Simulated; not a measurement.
# Sr2V2O6, r2SCAN: a self-consistent calculation at fixed positions

Program: an electronic-structure code (development build), plane waves with its own PAW datasets. The cell matches entry 1512119 of the Crystallography Open Database, at 0.982 times its volume per atom.

## Input

Lengths are in Å, energies in eV and positions fractional. Keys for the starting density, mixing and convergence are left out.

```yaml
crystal:
  lattice:
    - [3.81738147, 3.81738147, 0.0]
    - [0.0, 3.81738147, 3.81738147]
    - [3.81738147, 0.0, 3.81738147]
  atoms:
    - { symbol: Sr, position: [0.25, 0.25, 0.25], spin: 0.0 }
    - { symbol: Sr, position: [0.75, 0.75, 0.75], spin: 0.0 }
    - { symbol: V, position: [0.0, 0.0, 0.0], spin: 2.0 }
    - { symbol: V, position: [0.5, 0.5, 0.5], spin: -2.0 }
    - { symbol: O, position: [0.25, 0.75, 0.25], spin: 0.0 }
    - { symbol: O, position: [0.75, 0.25, 0.75], spin: 0.0 }
    - { symbol: O, position: [0.25, 0.25, 0.75], spin: 0.0 }
    - { symbol: O, position: [0.75, 0.75, 0.25], spin: 0.0 }
    - { symbol: O, position: [0.25, 0.75, 0.75], spin: 0.0 }
    - { symbol: O, position: [0.75, 0.25, 0.25], spin: 0.0 }
kpoints:
  mp_grid: { grid: [4, 4, 4], shift: [0.0, 0.0, 0.0] }
magnetization:
  spin_polarized: true
scf:
  occupations: { method: fermi_dirac }
hamiltonian:
  pseudopotentials: { kind: paw }
  xc: r2scan
basis:
  ecutwfc: 500
```

## Result

- Free energy: -16370.6784 eV per cell, -1637.0678 eV per atom (its zero depends on the PAW datasets)
- Energy extrapolated to zero smearing: -16370.6304 eV per cell
- Valence electrons: 82
- k-points at the start of the run: 8
- Spin: collinear
- Total spin moment of the cell: about -1.8 μB

Electrons near each atom are the smooth valence density's integral over a sphere (radii in Å: Sr 1.40, V 1.40, O 0.95). The spheres may overlap, only waves up to 11 Å⁻¹ are summed, and the values aren't ionic charges. The spin moments are the program's own, from other spheres that don't overlap.

| Atom | Electrons | Spin moment, μB |
|---|---|---|
| Sr 1 | 8.09 | 0.00 |
| Sr 2 | 8.09 | 0.00 |
| V 3 | 13.60 | -0.74 |
| V 4 | 13.60 | -0.74 |
| O 5 | 5.79 | 0.02 |
| O 6 | 5.79 | 0.02 |
| O 7 | 5.79 | 0.02 |
| O 8 | 5.79 | 0.02 |
| O 9 | 5.79 | 0.02 |
| O 10 | 5.79 | 0.02 |

Long-wave Fourier components of the smooth valence density, as its integral over the cell times exp(-iG·r), in electrons:

| h k l | d, Å | Re | Im |
|---|---|---|---|
| 0 1 1 | 3.817 | 17.2 | 0.00 |
| 1 0 1 | 3.817 | 17.2 | 0.00 |
| 1 1 0 | 3.817 | 17.2 | 0.00 |
| 0 1 -1 | 2.699 | 14.8 | 0.00 |
| 1 0 -1 | 2.699 | 14.8 | 0.00 |
| 1 1 2 | 2.699 | 14.8 | 0.00 |
| 1 2 1 | 2.699 | 14.8 | 0.00 |
| 1 -1 0 | 2.699 | 14.8 | 0.00 |
| 2 1 1 | 2.699 | 14.8 | 0.00 |
| 0 0 2 | 2.204 | -14.0 | 0.00 |
| 0 2 0 | 2.204 | -14.0 | 0.00 |
| 2 0 0 | 2.204 | -14.0 | 0.00 |
| 2 2 2 | 2.204 | -14.0 | 0.00 |
| 0 2 2 | 1.909 | 31.8 | 0.00 |

This state isn't known to be the ground state.
